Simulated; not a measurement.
# As2Ge2Se8Cd2, PBE: a self-consistent calculation at fixed positions

Program: an electronic-structure code (development build), plane waves with its own PAW datasets. The cell is a known structure type with other elements put in, then strained and with its atoms displaced. It was generated, and needn't be a real material.

## Input

Lengths are in Å, energies in eV and positions fractional. Keys for the starting density, mixing and convergence are left out.

```yaml
crystal:
  lattice:
    - [-10.585184, 0.043128, -0.033448]
    - [0.031694, -5.293448, 3.375271]
    - [-0.010933, 5.241289, 3.292214]
  atoms:
    - { symbol: As, position: [0.504657, 0.625411, 0.630858] }
    - { symbol: As, position: [0.990661, 0.633591, 0.647787] }
    - { symbol: Ge, position: [0.245582, 0.935907, 0.3323] }
    - { symbol: Ge, position: [0.751489, 0.391521, 0.943199] }
    - { symbol: Se, position: [0.262833, 0.349442, 0.465704] }
    - { symbol: Se, position: [0.743098, 0.458097, 0.350049] }
    - { symbol: Se, position: [0.416014, 0.707581, 0.164497] }
    - { symbol: Se, position: [0.579281, 0.178837, 0.745548] }
    - { symbol: Se, position: [0.080073, 0.719468, 0.18803] }
    - { symbol: Se, position: [0.919638, 0.18233, 0.72866] }
    - { symbol: Se, position: [0.763188, 0.748748, 0.899882] }
    - { symbol: Se, position: [0.245201, 0.916341, 0.759223] }
    - { symbol: Cd, position: [0.249325, 0.377427, 0.041913] }
    - { symbol: Cd, position: [0.749624, 0.052647, 0.365755] }
kpoints:
  mp_grid: { grid: [2, 3, 3], shift: [0.0, 0.0, 0.5] }
magnetization:
  spin_polarized: false
scf:
  occupations: { method: fermi_dirac }
  lower_state_search: "off"
hamiltonian:
  pseudopotentials: { kind: paw }
  xc: pbe
basis:
  ecutwfc: 420
```

## Result

- Free energy: -78563.4789 eV per cell, -5611.6771 eV per atom (its zero depends on the PAW datasets)
- Energy extrapolated to zero smearing: -78563.4065 eV per cell
- Valence electrons: 226
- k-points at the start of the run: 10
- Spin: not polarised

Electrons near each atom are the smooth valence density's integral over a sphere (radii in Å: As 1.40, Ge 1.40, Se 1.40, Cd 1.40). The spheres may overlap, only waves up to 11 Å⁻¹ are summed, and the values aren't ionic charges.

| Atom | Electrons |
|---|---|
| As 1 | 13.41 |
| As 2 | 13.44 |
| Ge 3 | 13.30 |
| Ge 4 | 13.31 |
| Se 5 | 14.94 |
| Se 6 | 14.99 |
| Se 7 | 15.04 |
| Se 8 | 14.98 |
| Se 9 | 15.13 |
| Se 10 | 14.99 |
| Se 11 | 14.97 |
| Se 12 | 14.86 |
| Cd 13 | 18.77 |
| Cd 14 | 18.69 |

Long-wave Fourier components of the smooth valence density, as its integral over the cell times exp(-iG·r), in electrons:

| h k l | d, Å | Re | Im |
|---|---|---|---|
| 1 0 0 | 10.585 | 0.47 | 0.83 |
| 0 1 0 | 5.674 | -16.4 | 6.07 |
| 0 0 1 | 5.594 | -5.54 | 6.91 |
| 2 0 0 | 5.292 | -58.8 | 3.01 |
| 0 1 -1 | 5.267 | -27.0 | 3.11 |
| 1 -1 0 | 5.021 | -13.1 | -4.26 |
| 1 1 0 | 4.981 | 18.6 | 2.05 |
| 1 0 -1 | 4.947 | 19.0 | -4.36 |
| 1 0 1 | 4.944 | -17.7 | -1.70 |
| 1 -1 1 | 4.731 | 14.5 | 1.43 |
| 1 1 -1 | 4.700 | -17.8 | 4.61 |
| 2 -1 0 | 3.889 | -8.81 | -32.9 |
| 2 1 0 | 3.852 | -9.87 | 26.9 |
| 2 0 -1 | 3.846 | -8.12 | -32.6 |

This state isn't known to be the ground state.
